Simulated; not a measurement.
# K2AgAuBr6, a composed functional: a self-consistent calculation at fixed positions

Program: an electronic-structure code (development build), plane waves with its own PAW datasets. The cell is a known structure type with other elements put in, at an estimated volume. It was generated, and needn't be a real material.

## Input

Lengths are in Å, energies in eV and positions fractional. Keys for the starting density, mixing and convergence are left out.

```yaml
crystal:
  lattice:
    - [0.0, 5.378315, 5.378315]
    - [5.378315, 0.0, 5.378315]
    - [5.378315, 5.378315, 0.0]
  atoms:
    - { symbol: K, position: [0.25, 0.25, 0.25] }
    - { symbol: K, position: [0.75, 0.75, 0.75] }
    - { symbol: Ag, position: [0.5, 0.5, 0.5] }
    - { symbol: Au, position: [0.0, 0.0, 0.0] }
    - { symbol: Br, position: [0.76, 0.24, 0.24] }
    - { symbol: Br, position: [0.24, 0.76, 0.24] }
    - { symbol: Br, position: [0.24, 0.76, 0.76] }
    - { symbol: Br, position: [0.76, 0.24, 0.76] }
    - { symbol: Br, position: [0.24, 0.24, 0.76] }
    - { symbol: Br, position: [0.76, 0.76, 0.24] }
kpoints:
  mp_grid: { grid: [2, 2, 2], shift: [0, 0, 0] }
magnetization:
  spin_polarized: false
scf:
  occupations: { method: fermi_dirac }
hamiltonian:
  pseudopotentials: { kind: paw }
  xc: { preset: r2scan0, exx: 0.162 }
basis:
  ecutwfc: 500
```

## Result

The hybrid ran on the mesh above. Its free energy and density were then corrected to a 3×3×3 mesh, by adding the change that an r2SCAN run showed between the two meshes.

- Free energy: -40614.0744 eV per cell, -4061.4074 eV per atom (its zero depends on the PAW datasets)
- Valence electrons: 98
- k-points at the start of the run: 3
- Spin: not polarised

Electrons near each atom are the smooth valence density's integral over a sphere (radii in Å: K 1.40, Ag 1.40, Au 1.40, Br 1.40). The spheres may overlap, only waves up to 11 Å⁻¹ are summed, and the values aren't ionic charges.

| Atom | Electrons |
|---|---|
| K 1 | 7.77 |
| K 2 | 7.77 |
| Ag 3 | 17.88 |
| Au 4 | 17.84 |
| Br 5 | 6.10 |
| Br 6 | 6.10 |
| Br 7 | 6.10 |
| Br 8 | 6.10 |
| Br 9 | 6.10 |
| Br 10 | 6.10 |

Long-wave Fourier components of the smooth valence density, as its integral over the cell times exp(-iG·r), in electrons:

| h k l | d, Å | Re | Im |
|---|---|---|---|
| 0 0 1 | 6.210 | 1.83 | 0.00 |
| 0 1 0 | 6.210 | 1.83 | 0.00 |
| 1 0 0 | 6.210 | 1.83 | 0.00 |
| 1 1 1 | 6.210 | 1.83 | 0.00 |
| 0 1 1 | 5.378 | 29.0 | 0.00 |
| 1 0 1 | 5.378 | 29.0 | 0.00 |
| 1 1 0 | 5.378 | 29.0 | 0.00 |
| 0 1 -1 | 3.803 | 32.1 | 0.00 |
| 1 0 -1 | 3.803 | 32.1 | 0.00 |
| 1 1 2 | 3.803 | 32.1 | 0.00 |
| 1 -1 0 | 3.803 | 32.1 | 0.00 |
| 1 2 1 | 3.803 | 32.1 | 0.00 |
| 2 1 1 | 3.803 | 32.1 | 0.00 |
| 0 1 2 | 3.243 | -1.31 | 0.00 |

This state isn't known to be the ground state.
